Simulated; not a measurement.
# Tb6Co2, r2SCAN: a self-consistent calculation at fixed positions

Program: an electronic-structure code (development build), plane waves with its own PAW datasets. The cell is a known structure type with other elements put in, at an estimated volume. It was generated, and needn't be a real material.

## Input

Lengths are in Å, energies in eV and positions fractional. Keys for the starting density, mixing and convergence are left out.

```yaml
crystal:
  lattice:
    - [3.62754448, 0.0, 0.0]
    - [1.81377224, -5.72891121, 0.0]
    - [0.0, 0.0, -9.62473843]
  atoms:
    - { symbol: Tb, position: [0.0778, 0.8444, 0.75] }
    - { symbol: Tb, position: [0.9222, 0.1556, 0.25] }
    - { symbol: Tb, position: [0.3678, 0.2644, 0.9467] }
    - { symbol: Tb, position: [0.6322, 0.7356, 0.4467] }
    - { symbol: Tb, position: [0.6322, 0.7356, 0.0533] }
    - { symbol: Tb, position: [0.3678, 0.2644, 0.5533] }
    - { symbol: Co, position: [0.778, 0.444, 0.75] }
    - { symbol: Co, position: [0.222, 0.556, 0.25] }
kpoints:
  mp_grid: { grid: [5, 3, 2], shift: [0.0, 0.5, 0.0] }
magnetization:
  spin_polarized: false
scf:
  occupations: { method: fermi_dirac }
  lower_state_search: standard
hamiltonian:
  pseudopotentials: { kind: paw }
  xc: r2scan
basis:
  ecutwfc: 500
```

## Result

- Free energy: -69969.9273 eV per cell, -8746.2409 eV per atom (its zero depends on the PAW datasets)
- Energy extrapolated to zero smearing: -69969.5438 eV per cell
- Valence electrons: 148
- k-points at the start of the run: 16 (the crystal's symmetry wasn't imposed)
- Spin: not polarised

Electrons near each atom are the smooth valence density's integral over a sphere (radii in Å: Tb 1.40, Co 1.39). The spheres may overlap, only waves up to 11 Å⁻¹ are summed, and the values aren't ionic charges.

| Atom | Electrons |
|---|---|
| Tb 1 | 16.83 |
| Tb 2 | 16.83 |
| Tb 3 | 16.88 |
| Tb 4 | 16.88 |
| Tb 5 | 16.88 |
| Tb 6 | 16.88 |
| Co 7 | 16.56 |
| Co 8 | 16.56 |

Long-wave Fourier components of the smooth valence density, as the integral over the cell of the density times exp(-iG·r), in electrons:

| h k l | d, Å | Re | Im |
|---|---|---|---|
| 0 1 0 | 5.729 | -17.1 | 0.00 |
| 0 1 1 | 4.923 | 5.18 | 0.00 |
| 0 1 -1 | 4.923 | -5.15 | 0.00 |
| 0 0 2 | 4.812 | -12.9 | 0.00 |
| 0 1 2 | 3.685 | 7.54 | 0.00 |
| 0 1 -2 | 3.685 | 7.55 | 0.00 |
| 1 0 0 | 3.458 | -7.13 | 0.00 |
| 1 1 0 | 3.458 | -7.13 | 0.00 |
| 1 0 1 | 3.255 | -2.55 | 0.00 |
| 1 0 -1 | 3.255 | 2.56 | 0.00 |
| 1 1 1 | 3.255 | 2.55 | 0.00 |
| 1 1 -1 | 3.255 | -2.54 | 0.00 |
| 0 0 3 | 3.208 | -0.02 | 0.00 |
| 0 2 0 | 2.865 | -33.5 | 0.00 |

This state isn't known to be the ground state. Spin polarisation was switched off, and a magnetic state may lie much lower.
